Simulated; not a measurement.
# Nd3Ga, PBE: a self-consistent calculation at fixed positions

Program: an electronic-structure code (development build), plane waves with its own PAW datasets. The cell is a known structure type with other elements put in, then strained and with its atoms displaced. It was generated, and needn't be a real material.

## Input

Lengths are in Å, energies in eV and positions fractional. Keys for the starting density, mixing and convergence are left out.

```yaml
crystal:
  lattice:
    - [5.40182, -0.001624, 0.002613]
    - [-0.001624, 5.402878, 0.001111]
    - [0.002613, 0.001111, 5.405494]
  atoms:
    - { symbol: Nd, position: [0.982009, 0.477436, 0.501533] }
    - { symbol: Nd, position: [0.515283, 0.967713, 0.495653] }
    - { symbol: Nd, position: [0.526566, 0.547584, 0.963543] }
    - { symbol: Ga, position: [0.988675, 0.966731, 0.002814] }
kpoints:
  mp_grid: { grid: [4, 4, 4], shift: [0.5, 0.5, 0.5] }
magnetization:
  spin_polarized: false
scf:
  occupations: { method: fermi_dirac }
  lower_state_search: "off"
hamiltonian:
  pseudopotentials: { kind: paw }
  xc: pbe
basis:
  ecutwfc: 420
```

## Result

- Free energy: -25770.3563 eV per cell, -6442.5891 eV per atom (its zero depends on the PAW datasets)
- Energy extrapolated to zero smearing: -25769.3676 eV per cell
- Valence electrons: 55
- k-points at the start of the run: 32
- Spin: not polarised

Electrons near each atom are the smooth valence density's integral over a sphere (radii in Å: Nd 1.40, Ga 1.40). The spheres may overlap, only waves up to 11 Å⁻¹ are summed, and the values aren't ionic charges.

| Atom | Electrons |
|---|---|
| Nd 1 | 11.46 |
| Nd 2 | 11.48 |
| Nd 3 | 11.49 |
| Ga 4 | 11.66 |

Long-wave Fourier components of the smooth valence density, as its integral over the cell times exp(-iG·r), in electrons:

| h k l | d, Å | Re | Im |
|---|---|---|---|
| 0 0 1 | 5.405 | 0.53 | 2.06 |
| 0 1 0 | 5.403 | 0.91 | 6.23 |
| 1 0 0 | 5.402 | 0.89 | 4.87 |
| 1 0 1 | 3.823 | 1.92 | -1.46 |
| 0 1 1 | 3.822 | 1.88 | 1.68 |
| 1 -1 0 | 3.821 | 2.14 | 2.40 |
| 0 1 -1 | 3.821 | 2.86 | 6.30 |
| 1 0 -1 | 3.819 | 2.54 | 2.07 |
| 1 1 0 | 3.819 | 0.91 | -3.98 |
| 1 -1 1 | 3.121 | 28.9 | -1.11 |
| 1 1 1 | 3.120 | 28.9 | 3.37 |
| 1 -1 -1 | 3.120 | 29.2 | -4.08 |
| 1 1 -1 | 3.118 | 27.4 | 0.67 |
| 0 0 2 | 2.703 | 25.0 | 2.38 |

This state isn't known to be the ground state.
